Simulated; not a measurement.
# Tl4Sr2, a composed functional: a self-consistent calculation at fixed positions

Program: an electronic-structure code (development build), plane waves with its own PAW datasets. The cell is a known structure type with other elements put in, then strained and with its atoms displaced. It was generated, and needn't be a real material.

## Input

Lengths are in Å, energies in eV and positions fractional. Keys for the starting density, mixing and convergence are left out.

```yaml
crystal:
  lattice:
    - [-2.584829, 4.14896, 4.366802]
    - [5.131324, 0.027419, -0.048642]
    - [2.62881, 4.109772, -4.303668]
  atoms:
    - { symbol: Tl, position: [0.200658, 0.161451, 0.907818] }
    - { symbol: Tl, position: [0.624331, 0.192719, 0.274039] }
    - { symbol: Tl, position: [0.76758, 0.848111, 0.125418] }
    - { symbol: Tl, position: [0.404757, 0.880245, 0.66394] }
    - { symbol: Sr, position: [0.788925, 0.486869, 0.757392] }
    - { symbol: Sr, position: [0.189678, 0.429202, 0.291984] }
kpoints:
  mp_grid: { grid: [3, 4, 3], shift: [0.0, 0.0, 0.0] }
magnetization:
  spin_polarized: false
scf:
  occupations: { method: tetrahedron }
  lower_state_search: "off"
hamiltonian:
  pseudopotentials: { kind: paw }
  xc: { exchange: { pbe: 0.4, rpbe: 0.6 }, correlation: pbe }
basis:
  ecutwfc: 420
```

## Result

- Free energy: -52909.8106 eV per cell, -8818.3018 eV per atom (its zero depends on the PAW datasets)
- Valence electrons: 72
- k-points at the start of the run: 19
- Spin: not polarised

Electrons near each atom are the smooth valence density's integral over a sphere (radii in Å: Tl 1.40, Sr 1.40). The spheres may overlap, only waves up to 11 Å⁻¹ are summed, and the values aren't ionic charges.

| Atom | Electrons |
|---|---|
| Tl 1 | 11.35 |
| Tl 2 | 11.47 |
| Tl 3 | 11.42 |
| Tl 4 | 11.38 |
| Sr 5 | 8.05 |
| Sr 6 | 8.02 |

Long-wave Fourier components of the smooth valence density, as its integral over the cell times exp(-iG·r), in electrons:

| h k l | d, Å | Re | Im |
|---|---|---|---|
| 1 0 0 | 6.010 | -7.48 | 2.30 |
| 0 0 1 | 5.917 | 7.91 | -2.88 |
| 1 -1 -1 | 4.446 | 7.66 | 2.08 |
| 0 1 1 | 4.379 | -1.37 | -1.91 |
| 0 1 0 | 4.372 | 8.37 | -6.06 |
| 1 -1 0 | 4.337 | -2.17 | 0.10 |
| 1 0 -1 | 4.310 | -2.95 | 2.70 |
| 1 0 1 | 4.129 | 17.6 | 2.63 |
| 2 -1 -1 | 3.095 | -14.4 | -3.76 |
| 1 -1 -2 | 3.084 | 8.58 | -2.39 |
| 1 1 0 | 3.059 | -12.7 | -2.57 |
| 1 1 1 | 3.028 | 19.6 | -0.08 |
| 0 1 2 | 3.028 | 23.2 | -3.26 |
| 2 -1 0 | 3.023 | 18.8 | -1.03 |

This state isn't known to be the ground state.
